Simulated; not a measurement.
# Cd16Mg16B, PBE: a self-consistent calculation at fixed positions

Program: an electronic-structure code (development build), plane waves with its own PAW datasets. The cell is a crystal's, with a point defect. It was generated, and needn't be a real material.

## Input

Lengths are in Å, energies in eV and positions fractional. Keys for the starting density, mixing and convergence are left out.

```yaml
crystal:
  lattice:
    - [-3.468834, -7.287567, -3.64306]
    - [0.016266, -0.012808, -7.276771]
    - [10.981603, -7.554177, 3.601179]
  atoms:
    - { symbol: Cd, position: [0.00346, 0.981068, 0.002177] }
    - { symbol: Cd, position: [0.748518, 0.25805, 0.249291] }
    - { symbol: Cd, position: [0.498963, 0.496927, 0.503011] }
    - { symbol: Cd, position: [0.501897, 0.996105, 0.49433] }
    - { symbol: Cd, position: [0.127441, 0.134528, 0.374658] }
    - { symbol: Cd, position: [0.244501, 0.75221, 0.759429] }
    - { symbol: Cd, position: [0.247763, 0.246546, 0.752777] }
    - { symbol: Cd, position: [0.866399, 0.384124, 0.629457] }
    - { symbol: Cd, position: [0.010768, 0.49326, 0.990384] }
    - { symbol: Cd, position: [0.632258, 0.631524, 0.87836] }
    - { symbol: Cd, position: [0.611486, 0.140661, 0.879589] }
    - { symbol: Cd, position: [0.754854, 0.761254, 0.249694] }
    - { symbol: Cd, position: [0.368025, 0.876905, 0.131249] }
    - { symbol: Cd, position: [0.386033, 0.371934, 0.120722] }
    - { symbol: Cd, position: [0.118776, 0.628688, 0.376114] }
    - { symbol: Cd, position: [0.869598, 0.882042, 0.622433] }
    - { symbol: Mg, position: [0.446209, 0.183345, 0.31282] }
    - { symbol: Mg, position: [0.183336, 0.423866, 0.560099] }
    - { symbol: Mg, position: [0.812012, 0.06648, 0.436466] }
    - { symbol: Mg, position: [0.935117, 0.691791, 0.806981] }
    - { symbol: Mg, position: [0.927912, 0.189429, 0.815234] }
    - { symbol: Mg, position: [0.563962, 0.313889, 0.687752] }
    - { symbol: Mg, position: [0.68873, 0.932425, 0.058131] }
    - { symbol: Mg, position: [0.691199, 0.427025, 0.060261] }
    - { symbol: Mg, position: [0.305681, 0.564322, 0.938513] }
    - { symbol: Mg, position: [0.314445, 0.059569, 0.94453] }
    - { symbol: Mg, position: [0.425147, 0.692462, 0.310316] }
    - { symbol: Mg, position: [0.05491, 0.815099, 0.190929] }
    - { symbol: Mg, position: [0.063203, 0.314698, 0.183148] }
    - { symbol: Mg, position: [0.187341, 0.949913, 0.558836] }
    - { symbol: Mg, position: [0.819891, 0.563311, 0.432728] }
    - { symbol: Mg, position: [0.567415, 0.818844, 0.688599] }
    - { symbol: B, position: [0.188203, 0.097485, 0.072992] }
kpoints:
  mp_grid: { grid: [3, 3, 2], shift: [0.0, 0.0, 0.5] }
magnetization:
  spin_polarized: false
scf:
  occupations: { method: gaussian, width: 0.0133 }
  lower_state_search: "off"
hamiltonian:
  pseudopotentials: { kind: paw }
  xc: pbe
basis:
  ecutwfc: 420
```

## Result

- Free energy: -163005.5884 eV per cell, -4939.5633 eV per atom (its zero depends on the PAW datasets)
- Energy extrapolated to zero smearing: -163005.5874 eV per cell
- Valence electrons: 483
- k-points at the start of the run: 9
- Spin: not polarised

Electrons near each atom are the smooth valence density's integral over a sphere (radii in Å: Cd 1.40, Mg 1.40, B 1.15). The spheres may overlap, only waves up to 11 Å⁻¹ are summed, and the values aren't ionic charges.

| Atom | Electrons |
|---|---|
| Cd 1 | 18.81 |
| Cd 2 | 18.71 |
| Cd 3 | 18.69 |
| Cd 4 | 18.71 |
| Cd 5 | 18.73 |
| Cd 6 | 18.69 |
| Cd 7 | 18.70 |
| Cd 8 | 18.71 |
| Cd 9 | 18.70 |
| Cd 10 | 18.72 |
| Cd 11 | 18.72 |
| Cd 12 | 18.71 |
| Cd 13 | 18.89 |
| Cd 14 | 18.70 |
| Cd 15 | 18.72 |
| Cd 16 | 18.71 |
| Mg 17 | 8.77 |
| Mg 18 | 8.76 |
| Mg 19 | 8.77 |
| Mg 20 | 8.77 |
| Mg 21 | 8.76 |
| Mg 22 | 8.76 |
| Mg 23 | 8.77 |
| Mg 24 | 8.76 |
| Mg 25 | 8.79 |
| Mg 26 | 9.13 |
| Mg 27 | 8.76 |
| Mg 28 | 8.76 |
| Mg 29 | 9.30 |
| Mg 30 | 8.75 |
| Mg 31 | 8.77 |
| Mg 32 | 8.76 |
| B 33 | 3.00 |

Long-wave Fourier components of the smooth valence density, as its integral over the cell times exp(-iG·r), in electrons:

| h k l | d, Å | Re | Im |
|---|---|---|---|
| 0 0 1 | 13.175 | 5.20 | -2.04 |
| 1 0 0 | 7.969 | 1.95 | -1.75 |
| 1 0 1 | 7.347 | -2.20 | -5.00 |
| 0 0 2 | 6.587 | 3.41 | 3.34 |
| 1 1 0 | 6.530 | -3.20 | 1.58 |
| 0 1 -1 | 6.512 | 0.32 | 4.46 |
| 1 0 -1 | 6.391 | 2.25 | -5.25 |
| 0 1 0 | 6.330 | 3.62 | -2.88 |
| 1 1 -1 | 6.317 | 2.50 | 1.81 |
| 1 0 2 | 5.519 | 0.65 | -2.13 |
| 1 1 1 | 5.474 | 2.28 | -1.14 |
| 0 1 -2 | 5.445 | 3.93 | 1.13 |
| 0 1 1 | 5.140 | 1.03 | -4.86 |
| 1 1 -2 | 5.117 | 1.71 | 6.90 |

This state isn't known to be the ground state.
